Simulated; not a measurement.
# RbAs4O6Br, PBE: a self-consistent calculation at fixed positions

Program: an electronic-structure code (development build), plane waves with its own PAW datasets. The cell is a slab in vacuum. It was generated, and needn't be a real material.

## Input

Lengths are in Å, energies in eV and positions fractional. Keys for the starting density, mixing and convergence are left out.

```yaml
crystal:
  lattice:
    - [5.348084, 0.0, 0.0]
    - [-0.211947, 9.20473, 0.0]
    - [0.0, 0.0, 21.11427353]
  atoms:
    - { symbol: Rb, position: [0.405729, 0.513669, 0.56292747] }
    - { symbol: As, position: [0.936972, 0.206942, 0.50140576] }
    - { symbol: As, position: [0.417062, 0.201366, 0.42620463] }
    - { symbol: As, position: [0.939077, 0.775943, 0.51050563] }
    - { symbol: As, position: [0.413757, 0.768043, 0.42296781] }
    - { symbol: O, position: [0.166324, 0.308635, 0.46513919] }
    - { symbol: O, position: [0.937543, 0.289478, 0.56806827] }
    - { symbol: O, position: [0.665177, 0.306654, 0.45799114] }
    - { symbol: O, position: [0.678909, 0.676597, 0.4642005] }
    - { symbol: O, position: [0.933718, 0.680082, 0.5770322] }
    - { symbol: O, position: [0.192208, 0.683393, 0.46330509] }
    - { symbol: Br, position: [0.459218, 0.995572, 0.56918544] }
kpoints:
  mp_grid: { grid: [4, 2, 1], shift: [0.5, 0.0, 0.0] }
magnetization:
  spin_polarized: false
scf:
  occupations: { method: fermi_dirac }
hamiltonian:
  pseudopotentials: { kind: paw }
  xc: pbe
basis:
  ecutwfc: 420
efield:
  axis: 3
  dipole_correction: true
```

## Result

- Free energy: -28875.0840 eV per cell, -2406.2570 eV per atom (its zero depends on the PAW datasets)
- Energy extrapolated to zero smearing: -28875.0388 eV per cell
- Valence electrons: 112
- k-points at the start of the run: 4
- Spin: not polarised

Electrons near each atom are the smooth valence density's integral over a sphere (radii in Å: Rb 1.40, As 1.40, O 0.95, Br 1.40). The spheres may overlap, only waves up to 11 Å⁻¹ are summed, and the values aren't ionic charges.

| Atom | Electrons |
|---|---|
| Rb 1 | 7.45 |
| As 2 | 15.77 |
| As 3 | 14.43 |
| As 4 | 15.05 |
| As 5 | 14.82 |
| O 6 | 5.78 |
| O 7 | 5.75 |
| O 8 | 5.68 |
| O 9 | 5.64 |
| O 10 | 5.68 |
| O 11 | 5.84 |
| Br 12 | 5.89 |

Long-wave Fourier components of the smooth valence density, as the integral over the cell of the density times exp(-iG·r), in electrons:

| h k l | d, Å | Re | Im |
|---|---|---|---|
| 0 0 1 | 21.114 | -104 | -6.23 |
| 0 0 2 | 10.557 | 83.6 | 11.3 |
| 0 1 0 | 9.205 | -2.77 | 0.98 |
| 0 1 1 | 8.438 | 1.79 | -2.97 |
| 0 1 -1 | 8.438 | 3.70 | 1.71 |
| 0 0 3 | 7.038 | -55.2 | -14.5 |
| 0 1 2 | 6.938 | -0.73 | 3.57 |
| 0 1 -2 | 6.938 | -4.41 | -4.09 |
| 0 1 3 | 5.591 | -0.57 | -2.61 |
| 0 1 -3 | 5.591 | 4.59 | 5.16 |
| 1 0 0 | 5.347 | 0.92 | -3.95 |
| 0 0 4 | 5.279 | 26.1 | 15.4 |
| 1 0 1 | 5.183 | -9.24 | 13.9 |
| 1 0 -1 | 5.183 | 2.81 | -8.78 |

This state isn't known to be the ground state.
